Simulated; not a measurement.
# Pt3TiBi2YBrO4, PBE +U: a self-consistent calculation at fixed positions

Program: an electronic-structure code (development build), plane waves with its own PAW datasets. The cell is a stack of two films. It was generated, and needn't be a real material.

## Input

Lengths are in Å, energies in eV and positions fractional. Keys for the starting density, mixing and convergence are left out.

```yaml
crystal:
  lattice:
    - [4.022294, -0.006387, 0.012141]
    - [0.006387, -4.034617, -0.009387]
    - [0.04099, 0.031691, 13.508182]
  atoms:
    - { symbol: Pt, position: [0.322064, 0.850145, 0.081678] }
    - { symbol: Pt, position: [0.816109, 0.84493, 0.240169] }
    - { symbol: Pt, position: [0.831451, 0.346128, 0.077297] }
    - { symbol: Ti, position: [0.320476, 0.347002, 0.238409] }
    - { symbol: Bi, position: [0.389991, 0.337962, 0.958227] }
    - { symbol: Bi, position: [0.383794, 0.340866, 0.637264] }
    - { symbol: "Y", position: [0.886062, 0.830128, 0.457638] }
    - { symbol: Br, position: [0.888011, 0.833817, 0.79173] }
    - { symbol: O, position: [0.88973, 0.33212, 0.363289] }
    - { symbol: O, position: [0.383654, 0.833822, 0.361301] }
    - { symbol: O, position: [0.873062, 0.334532, 0.555855] }
    - { symbol: O, position: [0.38685, 0.840631, 0.557567] }
kpoints:
  mp_grid: { grid: [5, 5, 2], shift: [0.0, 0.0, 0.5] }
magnetization:
  spin_polarized: false
scf:
  occupations: { method: cold, width: 0.0182 }
  lower_state_search: "off"
hamiltonian:
  pseudopotentials: { kind: paw }
  xc: pbe
  hubbard:
    projectors: all-electron-ortho-atomic
    sites: [{ species: Ti, l: d, u_eff: 4.32 }]
basis:
  ecutwfc: 420
```

## Result

- Free energy: -73763.2773 eV per cell, -6146.9398 eV per atom (its zero depends on the PAW datasets)
- Energy extrapolated to zero smearing: -73763.2773 eV per cell
- Valence electrons: 138
- k-points at the start of the run: 25
- Spin: not polarised

Electrons near each atom are the smooth valence density's integral over a sphere (radii in Å: Pt 1.40, Ti 1.40, Bi 1.40, Y 1.40, Br 1.40, O 0.95). The spheres may overlap, only waves up to 11 Å⁻¹ are summed, and the values aren't ionic charges.

| Atom | Electrons |
|---|---|
| Pt 1 | 17.08 |
| Pt 2 | 16.82 |
| Pt 3 | 17.15 |
| Ti 4 | 10.43 |
| Bi 5 | 13.05 |
| Bi 6 | 12.63 |
| Y 7 | 8.87 |
| Br 8 | 6.02 |
| O 9 | 5.53 |
| O 10 | 5.52 |
| O 11 | 5.65 |
| O 12 | 5.65 |

Eigenvalues of the Hubbard occupation matrices (for one spin):

- Ti 4 3d: 0.10 0.13 0.17 0.20 0.57

Long-wave Fourier components of the smooth valence density, as its integral over the cell times exp(-iG·r), in electrons:

| h k l | d, Å | Re | Im |
|---|---|---|---|
| 0 0 1 | 13.508 | 10.0 | -32.3 |
| 0 0 2 | 6.754 | 9.84 | -25.4 |
| 0 0 3 | 4.503 | 9.61 | 2.89 |
| 0 1 0 | 4.035 | -2.09 | -3.47 |
| 1 0 0 | 4.022 | -4.41 | -1.43 |
| 0 1 -1 | 3.871 | -14.6 | -0.46 |
| 1 0 1 | 3.861 | 3.07 | -13.4 |
| 0 1 1 | 3.861 | 6.52 | -14.4 |
| 1 0 -1 | 3.849 | -14.6 | 2.23 |
| 0 1 -2 | 3.471 | 2.49 | -12.0 |
| 1 0 2 | 3.465 | -10.6 | 0.88 |
| 0 1 2 | 3.457 | -12.1 | -3.89 |
| 1 0 -2 | 3.447 | 1.72 | -12.6 |
| 0 0 4 | 3.377 | 2.12 | -16.6 |

This state isn't known to be the ground state.
